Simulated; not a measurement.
# S4Tl2Pt2, revPBE: a self-consistent calculation at fixed positions

Program: an electronic-structure code (development build), plane waves with its own PAW datasets. The cell is a known structure type with other elements put in, then strained and with its atoms displaced. It was generated, and needn't be a real material.

## Input

Lengths are in Å, energies in eV and positions fractional. Keys for the starting density, mixing and convergence are left out.

```yaml
crystal:
  lattice:
    - [3.651544, -0.029643, 0.011]
    - [-1.851443, 3.159735, 0.00746]
    - [0.042735, 0.058139, 14.007803]
  atoms:
    - { symbol: S, position: [0.306979, 0.640076, 0.580071] }
    - { symbol: S, position: [0.629976, 0.320447, 0.098163] }
    - { symbol: S, position: [0.331223, 0.686793, 0.904536] }
    - { symbol: S, position: [0.701134, 0.343925, 0.409318] }
    - { symbol: Tl, position: [0.332949, 0.616173, 0.244757] }
    - { symbol: Tl, position: [0.63703, 0.291658, 0.761107] }
    - { symbol: Pt, position: [0.027464, 0.044747, 0.000205] }
    - { symbol: Pt, position: [0.937251, 0.992965, 0.508631] }
kpoints:
  mp_grid: { grid: [6, 6, 2], shift: [0.5, 0.0, 0.0] }
magnetization:
  spin_polarized: false
scf:
  occupations: { method: fermi_dirac, width: 0.1483 }
  lower_state_search: "off"
hamiltonian:
  pseudopotentials: { kind: paw }
  xc: revpbe
basis:
  ecutwfc: 420
```

## Result

- Free energy: -51594.2314 eV per cell, -6449.2789 eV per atom (its zero depends on the PAW datasets)
- Energy extrapolated to zero smearing: -51594.0771 eV per cell
- Valence electrons: 86
- k-points at the start of the run: 36
- Spin: not polarised

Electrons near each atom are the smooth valence density's integral over a sphere (radii in Å: S 1.32, Tl 1.40, Pt 1.40). The spheres may overlap, only waves up to 11 Å⁻¹ are summed, and the values aren't ionic charges.

| Atom | Electrons |
|---|---|
| S 1 | 5.63 |
| S 2 | 5.37 |
| S 3 | 5.40 |
| S 4 | 5.36 |
| Tl 5 | 11.23 |
| Tl 6 | 11.23 |
| Pt 7 | 17.01 |
| Pt 8 | 17.29 |

Long-wave Fourier components of the smooth valence density, as its integral over the cell times exp(-iG·r), in electrons:

| h k l | d, Å | Re | Im |
|---|---|---|---|
| 0 0 1 | 14.007 | 0.88 | 0.48 |
| 0 0 2 | 7.004 | 18.3 | -0.69 |
| 0 0 3 | 4.669 | -4.51 | 2.50 |
| 0 0 4 | 3.502 | 31.2 | -4.10 |
| 1 -1 0 | 3.180 | 10.3 | 6.09 |
| 0 1 0 | 3.144 | 9.17 | -4.89 |
| 1 0 0 | 3.135 | 8.04 | 1.21 |
| 1 -1 1 | 3.102 | 8.39 | -5.43 |
| 1 -1 -1 | 3.100 | -6.89 | -1.27 |
| 0 1 1 | 3.074 | 6.71 | 0.33 |
| 1 0 1 | 3.066 | -7.43 | -6.46 |
| 0 1 -1 | 3.063 | -6.18 | -7.78 |
| 1 0 -1 | 3.054 | 5.82 | -5.98 |
| 1 -1 2 | 2.897 | 24.4 | 1.45 |

This state isn't known to be the ground state.
